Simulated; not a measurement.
# BeK4P2Eu, revPBE: a self-consistent calculation at fixed positions

Program: an electronic-structure code (development build), plane waves with its own PAW datasets. The cell is a crystal's, with a point defect. It was generated, and needn't be a real material.

## Input

Lengths are in Å, energies in eV and positions fractional. Keys for the starting density, mixing and convergence are left out.

```yaml
crystal:
  lattice:
    - [2.976926, 5.162041, 0.067915]
    - [-2.968378, 5.157106, 0.01064]
    - [0.08386, -3.371051, 9.004982]
  atoms:
    - { symbol: Be, position: [0.993992, 0.99556, 0.009501] }
    - { symbol: K, position: [0.390331, 0.369622, 0.115214] }
    - { symbol: K, position: [0.653808, 0.614616, 0.865568] }
    - { symbol: P, position: [0.068823, 0.105378, 0.241151] }
    - { symbol: P, position: [0.941259, 0.91594, 0.772324] }
    - { symbol: K, position: [0.230393, 0.179912, 0.637571] }
    - { symbol: K, position: [0.798971, 0.800207, 0.380141] }
    - { symbol: Eu, position: [0.396568, 0.533779, 0.47413] }
kpoints:
  mp_grid: { grid: [4, 4, 2], shift: [0.5, 0.0, 0.0] }
magnetization:
  spin_polarized: false
scf:
  occupations: { method: fermi_dirac }
  lower_state_search: "off"
hamiltonian:
  pseudopotentials: { kind: paw }
  xc: revpbe
total_charge: 1
basis:
  ecutwfc: 420
```

## Result

- Free energy: -16544.6481 eV per cell, -2068.0810 eV per atom (its zero depends on the PAW datasets)
- Energy extrapolated to zero smearing: -16544.1483 eV per cell
- Valence electrons: 64
- k-points at the start of the run: 16
- Spin: not polarised

Electrons near each atom are the smooth valence density's integral over a sphere (radii in Å: Be 1.31, K 1.40, P 1.39, Eu 1.40). The spheres may overlap, only waves up to 11 Å⁻¹ are summed, and the values aren't ionic charges.

| Atom | Electrons |
|---|---|
| Be 1 | 1.78 |
| K 2 | 7.82 |
| K 3 | 7.82 |
| P 4 | 4.23 |
| P 5 | 4.22 |
| K 6 | 7.83 |
| K 7 | 7.85 |
| Eu 8 | 14.73 |

Long-wave Fourier components of the smooth valence density, as its integral over the cell times exp(-iG·r), in electrons:

| h k l | d, Å | Re | Im |
|---|---|---|---|
| 0 0 1 | 9.029 | -12.5 | -1.30 |
| 1 0 0 | 5.086 | -8.78 | -7.22 |
| 1 1 -1 | 5.054 | -12.5 | -2.28 |
| 0 1 0 | 5.049 | -10.4 | 2.26 |
| 1 1 0 | 4.846 | 5.30 | 5.58 |
| 0 1 -1 | 4.826 | 5.16 | -6.27 |
| 1 0 -1 | 4.779 | 5.06 | 6.54 |
| 0 0 2 | 4.515 | 5.65 | 4.58 |
| 1 0 1 | 4.150 | 1.79 | 8.86 |
| 0 1 1 | 4.080 | 2.76 | -1.65 |
| 1 1 -2 | 4.074 | 5.77 | 4.72 |
| 1 1 1 | 3.765 | 7.06 | -7.16 |
| 0 1 -2 | 3.749 | 6.23 | 7.22 |
| 1 0 -2 | 3.690 | 5.52 | -5.76 |

This state isn't known to be the ground state.
